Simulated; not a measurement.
# Ni2F6, r2SCAN: a self-consistent calculation at fixed positions

Program: an electronic-structure code (development build), plane waves with its own PAW datasets. The cell is a known structure type with other elements put in, at an estimated volume. It was generated, and needn't be a real material.

## Input

Lengths are in Å, energies in eV and positions fractional. Keys for the starting density, mixing and convergence are left out.

```yaml
crystal:
  lattice:
    - [4.7793726, 0.0, 0.0]
    - [-2.3896863, 4.13906075, 0.0]
    - [-2.3896863, 1.37968725, 4.40622015]
  atoms:
    - { symbol: Ni, position: [0.0, 0.0, 0.0] }
    - { symbol: Ni, position: [0.5, 0.5, 0.5] }
    - { symbol: F, position: [0.8919, 0.75, 0.75] }
    - { symbol: F, position: [0.25, 0.3919, 0.75] }
    - { symbol: F, position: [0.6081, 0.1081, 0.75] }
    - { symbol: F, position: [0.1081, 0.25, 0.25] }
    - { symbol: F, position: [0.75, 0.6081, 0.25] }
    - { symbol: F, position: [0.3919, 0.8919, 0.25] }
kpoints:
  mp_grid: { grid: [5, 5, 4], shift: [0.0, 0.0, 0.0] }
magnetization:
  spin_polarized: false
scf:
  occupations: { method: cold, width: 0.0112 }
  lower_state_search: "off"
hamiltonian:
  pseudopotentials: { kind: paw }
  xc: r2scan
basis:
  ecutwfc: 500
```

## Result

- Free energy: -16546.2450 eV per cell, -2068.2806 eV per atom (its zero depends on the PAW datasets)
- Energy extrapolated to zero smearing: -16546.2450 eV per cell
- Valence electrons: 78
- k-points at the start of the run: 33
- Spin: not polarised

Electrons near each atom are the smooth valence density's integral over a sphere (radii in Å: Ni 1.38, F 0.96). The spheres may overlap, only waves up to 11 Å⁻¹ are summed, and the values aren't ionic charges.

| Atom | Electrons |
|---|---|
| Ni 1 | 18.32 |
| Ni 2 | 18.32 |
| F 3 | 6.70 |
| F 4 | 6.70 |
| F 5 | 6.70 |
| F 6 | 6.70 |
| F 7 | 6.70 |
| F 8 | 6.70 |

Long-wave Fourier components of the smooth valence density, as its integral over the cell times exp(-iG·r), in electrons:

| h k l | d, Å | Re | Im |
|---|---|---|---|
| 0 1 1 | 3.508 | 31.2 | 0.00 |
| 1 0 -1 | 3.508 | 31.2 | 0.00 |
| 1 -1 0 | 3.508 | 31.2 | 0.00 |
| 0 1 -1 | 2.583 | 22.1 | 0.00 |
| 1 0 1 | 2.583 | 22.1 | 0.00 |
| 1 -1 -2 | 2.583 | 22.1 | 0.00 |
| 1 1 0 | 2.390 | 9.89 | 0.00 |
| 1 -2 -1 | 2.390 | 9.91 | 0.00 |
| 2 -1 -1 | 2.390 | 9.91 | 0.00 |
| 0 0 2 | 2.203 | -3.78 | 0.00 |
| 1 1 1 | 2.101 | -21.2 | 0.00 |
| 1 1 -1 | 2.101 | 21.2 | 0.00 |
| 1 -2 0 | 2.101 | -21.2 | 0.00 |
| 1 -2 -2 | 2.101 | 21.2 | 0.00 |

This state isn't known to be the ground state.
